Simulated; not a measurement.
# Cu2Mn2S4, B3LYP: a self-consistent calculation at fixed positions

Program: an electronic-structure code (development build), plane waves with its own PAW datasets. The cell is a known structure type with other elements put in, at an estimated volume. It was generated, and needn't be a real material.

## Input

Lengths are in Å, energies in eV and positions fractional. Keys for the starting density, mixing and convergence are left out.

```yaml
crystal:
  lattice:
    - [0.0, 5.27633843, 0.0]
    - [5.27633843, 0.0, 0.0]
    - [2.63816872, 2.63816872, -5.20041236]
  atoms:
    - { symbol: Cu, position: [0.0, 0.0, 0.0] }
    - { symbol: Cu, position: [0.75, 0.25, 0.5] }
    - { symbol: Mn, position: [0.5, 0.5, 0.0] }
    - { symbol: Mn, position: [0.25, 0.75, 0.5] }
    - { symbol: S, position: [0.375, 0.3779, 0.75] }
    - { symbol: S, position: [0.6221, 0.125, 0.25] }
    - { symbol: S, position: [0.875, 0.8721, 0.75] }
    - { symbol: S, position: [0.1279, 0.625, 0.25] }
kpoints:
  mp_grid: { grid: [2, 2, 2], shift: [0, 0, 0] }
magnetization:
  spin_polarized: false
scf:
  occupations: { method: fermi_dirac }
hamiltonian:
  pseudopotentials: { kind: paw }
  xc: b3lyp
total_charge: 2
basis:
  ecutwfc: 420
```

## Result

The hybrid ran on the mesh above. Its free energy and density were then corrected to a 4×4×4 mesh, by adding the change that a BLYP run showed between the two meshes.

- Free energy: -24717.7920 eV per cell, -3089.7240 eV per atom (its zero depends on the PAW datasets)
- Valence electrons: 90
- k-points at the start of the run: 4
- Spin: not polarised

Electrons near each atom are the smooth valence density's integral over a sphere (radii in Å: Cu 1.40, Mn 1.40, S 1.32). The spheres may overlap, only waves up to 11 Å⁻¹ are summed, and the values aren't ionic charges.

| Atom | Electrons |
|---|---|
| Cu 1 | 18.65 |
| Cu 2 | 18.65 |
| Mn 3 | 14.52 |
| Mn 4 | 14.52 |
| S 5 | 5.35 |
| S 6 | 5.35 |
| S 7 | 5.35 |
| S 8 | 5.35 |

Long-wave Fourier components of the smooth valence density, as its integral over the cell times exp(-iG·r), in electrons:

| h k l | d, Å | Re | Im |
|---|---|---|---|
| 0 1 0 | 4.705 | 4.12 | -4.12 |
| 0 1 1 | 4.705 | 4.12 | 4.12 |
| 1 0 0 | 4.705 | 4.12 | 4.12 |
| 1 0 1 | 4.705 | 4.12 | -4.12 |
| 1 1 2 | 3.031 | 49.9 | -10.6 |
| 1 -1 1 | 3.031 | 49.9 | 10.6 |
| 1 -1 -1 | 3.031 | 49.9 | -10.6 |
| 1 1 0 | 3.031 | 49.9 | 10.6 |
| 0 1 2 | 2.897 | 4.31 | -4.31 |
| 1 0 2 | 2.897 | 4.31 | 4.31 |
| 0 1 -1 | 2.897 | 4.31 | 4.31 |
| 1 0 -1 | 2.897 | 4.31 | -4.31 |
| 0 2 1 | 2.638 | 38.4 | 0.00 |
| 2 0 1 | 2.638 | 38.4 | 0.00 |

This state isn't known to be the ground state.
